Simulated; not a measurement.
# BaCo2Ge2O8, r2SCAN: a self-consistent calculation at fixed positions

Program: an electronic-structure code (development build), plane waves with its own PAW datasets. The cell is a slab in vacuum. It was generated, and needn't be a real material.

## Input

Lengths are in Å, energies in eV and positions fractional. Keys for the starting density, mixing and convergence are left out.

```yaml
crystal:
  lattice:
    - [4.860556, 0.0, 0.0]
    - [2.486096, 7.978696, 0.0]
    - [0.0, 0.0, 20.62097952]
  atoms:
    - { symbol: Ba, position: [0.684278, 0.94158, 0.54152891] }
    - { symbol: Co, position: [0.478761, 0.419461, 0.5743084] }
    - { symbol: Co, position: [0.962277, 0.458112, 0.51471678] }
    - { symbol: Ge, position: [0.316486, 0.696206, 0.45462375] }
    - { symbol: Ge, position: [0.497708, 0.261684, 0.4204293] }
    - { symbol: O, position: [0.21039, 0.897553, 0.4733834] }
    - { symbol: O, position: [0.646472, 0.05187, 0.41220156] }
    - { symbol: O, position: [0.04314, 0.623049, 0.44998373] }
    - { symbol: O, position: [0.479154, 0.612998, 0.51452936] }
    - { symbol: O, position: [0.019448, 0.617197, 0.58779844] }
    - { symbol: O, position: [0.812664, 0.316679, 0.42497763] }
    - { symbol: O, position: [0.828382, 0.292222, 0.56132463] }
    - { symbol: O, position: [0.345608, 0.296675, 0.49166761] }
kpoints:
  mp_grid: { grid: [4, 3, 1], shift: [0.5, 0.0, 0.0] }
magnetization:
  spin_polarized: false
scf:
  occupations: { method: fermi_dirac }
  lower_state_search: "off"
hamiltonian:
  pseudopotentials: { kind: paw }
  xc: r2scan
efield:
  axis: 3
  dipole_correction: true
  amplitude: 0.068
basis:
  ecutwfc: 500
```

## Result

- Free energy: -29368.7823 eV per cell, -2259.1371 eV per atom (its zero depends on the PAW datasets)
- Energy extrapolated to zero smearing: -29368.6223 eV per cell
- Valence electrons: 120
- k-points at the start of the run: 6
- Spin: not polarised

Electrons near each atom are the smooth valence density's integral over a sphere (radii in Å: Ba 1.40, Co 1.39, Ge 1.40, O 0.95). The spheres may overlap, only waves up to 11 Å⁻¹ are summed, and the values aren't ionic charges.

| Atom | Electrons |
|---|---|
| Ba 1 | 7.28 |
| Co 2 | 16.71 |
| Co 3 | 16.55 |
| Ge 4 | 16.11 |
| Ge 5 | 14.97 |
| O 6 | 5.74 |
| O 7 | 5.63 |
| O 8 | 5.80 |
| O 9 | 5.95 |
| O 10 | 5.44 |
| O 11 | 5.60 |
| O 12 | 5.62 |
| O 13 | 5.82 |

Long-wave Fourier components of the smooth valence density, as its integral over the cell times exp(-iG·r), in electrons:

| h k l | d, Å | Re | Im |
|---|---|---|---|
| 0 0 1 | 20.621 | -111 | -2.09 |
| 0 0 2 | 10.310 | 87.1 | 3.59 |
| 0 1 0 | 7.979 | -35.4 | -12.7 |
| 0 1 1 | 7.441 | 31.5 | 1.57 |
| 0 1 -1 | 7.441 | 35.1 | 19.4 |
| 0 0 3 | 6.874 | -54.4 | -4.15 |
| 0 1 2 | 6.310 | -25.5 | 10.8 |
| 0 1 -2 | 6.310 | -29.5 | -19.6 |
| 0 1 3 | 5.208 | 19.8 | -20.8 |
| 0 1 -3 | 5.208 | 18.9 | 13.8 |
| 0 0 4 | 5.155 | 21.4 | 3.76 |
| 1 1 0 | 4.659 | 11.7 | 20.4 |
| 1 0 0 | 4.641 | -13.3 | -1.95 |
| 1 1 1 | 4.544 | -7.98 | -18.0 |

This state isn't known to be the ground state.
